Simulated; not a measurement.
# CuCoAs2, PBE: a self-consistent calculation at fixed positions

Program: an electronic-structure code (development build), plane waves with its own PAW datasets. The cell is a known structure type with other elements put in, at an estimated volume. It was generated, and needn't be a real material.

## Input

Lengths are in Å, energies in eV and positions fractional. Keys for the starting density, mixing and convergence are left out.

```yaml
crystal:
  lattice:
    - [0.824931, -3.345901, 0.0]
    - [0.824931, -1.571254, -2.954019]
    - [6.373, 3.345901, 0.0]
  atoms:
    - { symbol: Cu, position: [0.0, 0.0, 0.0] }
    - { symbol: Co, position: [0.0, 0.5, 0.5] }
    - { symbol: As, position: [0.222, 0.889, 0.333] }
    - { symbol: As, position: [0.778, 0.111, 0.667] }
kpoints:
  mp_grid: { grid: [6, 6, 3], shift: [0.5, 0.0, 0.0] }
magnetization:
  spin_polarized: false
scf:
  occupations: { method: fermi_dirac }
  lower_state_search: "off"
hamiltonian:
  pseudopotentials: { kind: paw }
  xc: pbe
basis:
  ecutwfc: 420
```

## Result

- Free energy: -21462.9685 eV per cell, -5365.7421 eV per atom (its zero depends on the PAW datasets)
- Energy extrapolated to zero smearing: -21462.9281 eV per cell
- Valence electrons: 66
- k-points at the start of the run: 33
- Spin: not polarised

Electrons near each atom are the smooth valence density's integral over a sphere (radii in Å: Cu 1.40, Co 1.39, As 1.40). The spheres may overlap, only waves up to 11 Å⁻¹ are summed, and the values aren't ionic charges.

| Atom | Electrons |
|---|---|
| Cu 1 | 18.38 |
| Co 2 | 17.41 |
| As 3 | 14.30 |
| As 4 | 14.30 |

Long-wave Fourier components of the smooth valence density, as its integral over the cell times exp(-iG·r), in electrons:

| h k l | d, Å | Re | Im |
|---|---|---|---|
| 0 0 1 | 6.918 | -11.7 | 0.00 |
| 0 0 2 | 3.459 | 17.9 | 0.00 |
| 0 1 0 | 2.954 | 17.1 | 0.00 |
| 1 1 0 | 2.954 | 17.1 | 0.00 |
| 1 0 -1 | 2.954 | 17.1 | 0.00 |
| 0 1 1 | 2.868 | 30.0 | 0.00 |
| 1 1 -1 | 2.868 | 30.0 | 0.00 |
| 1 0 0 | 2.868 | 30.0 | 0.00 |
| 0 1 -1 | 2.587 | 8.19 | 0.00 |
| 1 0 -2 | 2.587 | 8.19 | 0.00 |
| 1 1 1 | 2.587 | 8.19 | 0.00 |
| 1 1 -2 | 2.423 | -14.1 | 0.00 |
| 0 1 2 | 2.423 | -14.1 | 0.00 |
| 1 0 1 | 2.423 | -14.1 | 0.00 |

This state isn't known to be the ground state.
